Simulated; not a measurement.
# O12Ge4Cu4, PBE +U: a self-consistent calculation at fixed positions

Program: an electronic-structure code (development build), plane waves with its own PAW datasets. The cell matches entry 1539510 of the Crystallography Open Database, at 0.982 times its volume per atom.

## Input

Lengths are in Å, energies in eV and positions fractional. Keys for the starting density, mixing and convergence are left out.

```yaml
crystal:
  lattice:
    - [4.78007291, 0.0, 0.0]
    - [0.0, 16.83460191, 0.0]
    - [0.0, 0.0, 2.92270155]
  atoms:
    - { symbol: O, position: [0.87, 0.125, 0.0] }
    - { symbol: O, position: [0.87, 0.625, 0.0] }
    - { symbol: O, position: [0.13, 0.375, 0.0] }
    - { symbol: O, position: [0.13, 0.875, 0.0] }
    - { symbol: O, position: [0.2813, 0.0419, 0.5] }
    - { symbol: O, position: [0.2813, 0.5419, 0.5] }
    - { symbol: O, position: [0.7187, 0.4581, 0.5] }
    - { symbol: O, position: [0.7187, 0.9581, 0.5] }
    - { symbol: O, position: [0.2813, 0.2081, 0.5] }
    - { symbol: O, position: [0.2813, 0.7081, 0.5] }
    - { symbol: O, position: [0.7187, 0.2919, 0.5] }
    - { symbol: O, position: [0.7187, 0.7919, 0.5] }
    - { symbol: Ge, position: [0.0743, 0.125, 0.5] }
    - { symbol: Ge, position: [0.0743, 0.625, 0.5] }
    - { symbol: Ge, position: [0.9257, 0.375, 0.5] }
    - { symbol: Ge, position: [0.9257, 0.875, 0.5] }
    - { symbol: Cu, position: [0.5, 0.0, 0.0], spin: 1.0 }
    - { symbol: Cu, position: [0.5, 0.5, 0.0], spin: 1.0 }
    - { symbol: Cu, position: [0.5, 0.25, 0.0], spin: -1.0 }
    - { symbol: Cu, position: [0.5, 0.75, 0.0], spin: -1.0 }
kpoints:
  mp_grid: { grid: [4, 1, 6], shift: [0.5, 0.5, 0.5] }
magnetization:
  spin_polarized: true
scf:
  occupations: { method: fermi_dirac }
hamiltonian:
  pseudopotentials: { kind: paw }
  xc: pbe
  hubbard:
    projectors: all-electron-ortho-atomic
    sites: [{ species: Cu, l: d, u: 7.25, j: 0.53 }]
basis:
  ecutwfc: 420
```

## Result

- Free energy: -50478.4600 eV per cell, -2523.9230 eV per atom (its zero depends on the PAW datasets)
- Energy extrapolated to zero smearing: -50478.4600 eV per cell
- Valence electrons: 204
- k-points at the start of the run: 6
- Spin: collinear

Electrons near each atom are the smooth valence density's integral over a sphere (radii in Å: O 0.95, Ge 1.40, Cu 1.40). The spheres may overlap, only waves up to 11 Å⁻¹ are summed, and the values aren't ionic charges. The spin moments are the program's own, from other spheres that don't overlap.

| Atom | Electrons | Spin moment, μB |
|---|---|---|
| O 1 | 5.81 | 0.00 |
| O 2 | 5.81 | 0.00 |
| O 3 | 5.81 | 0.00 |
| O 4 | 5.81 | 0.00 |
| O 5 | 5.82 | 0.10 |
| O 6 | 5.82 | 0.10 |
| O 7 | 5.82 | 0.10 |
| O 8 | 5.82 | 0.10 |
| O 9 | 5.82 | -0.10 |
| O 10 | 5.82 | -0.10 |
| O 11 | 5.82 | -0.10 |
| O 12 | 5.82 | -0.10 |
| Ge 13 | 15.25 | 0.00 |
| Ge 14 | 15.25 | 0.00 |
| Ge 15 | 15.25 | 0.00 |
| Ge 16 | 15.25 | 0.00 |
| Cu 17 | 19.04 | 0.71 |
| Cu 18 | 19.04 | 0.71 |
| Cu 19 | 19.04 | -0.71 |
| Cu 20 | 19.04 | -0.71 |

Long-wave Fourier components of the smooth valence density, as its integral over the cell times exp(-iG·r), in electrons:

| h k l | d, Å | Re | Im |
|---|---|---|---|
| 1 0 0 | 4.780 | -19.4 | 0.00 |
| 0 4 0 | 4.209 | 20.8 | 0.00 |
| 1 2 0 | 4.157 | -25.2 | 0.00 |
| 1 -2 0 | 4.157 | 25.2 | 0.00 |
| 1 4 0 | 3.159 | -110 | 0.00 |
| 1 -4 0 | 3.159 | -110 | 0.00 |
| 0 0 1 | 2.923 | 1.99 | 0.00 |
| 1 0 1 | 2.494 | -66.3 | 0.00 |
| 1 0 -1 | 2.494 | -66.3 | 0.00 |
| 1 6 0 | 2.420 | -25.6 | 0.00 |
| 1 -6 0 | 2.420 | 25.6 | 0.00 |
| 0 4 1 | 2.401 | 54.9 | 0.00 |
| 0 4 -1 | 2.401 | 54.9 | 0.00 |
| 1 2 1 | 2.391 | 41.1 | 0.00 |

This state isn't known to be the ground state.
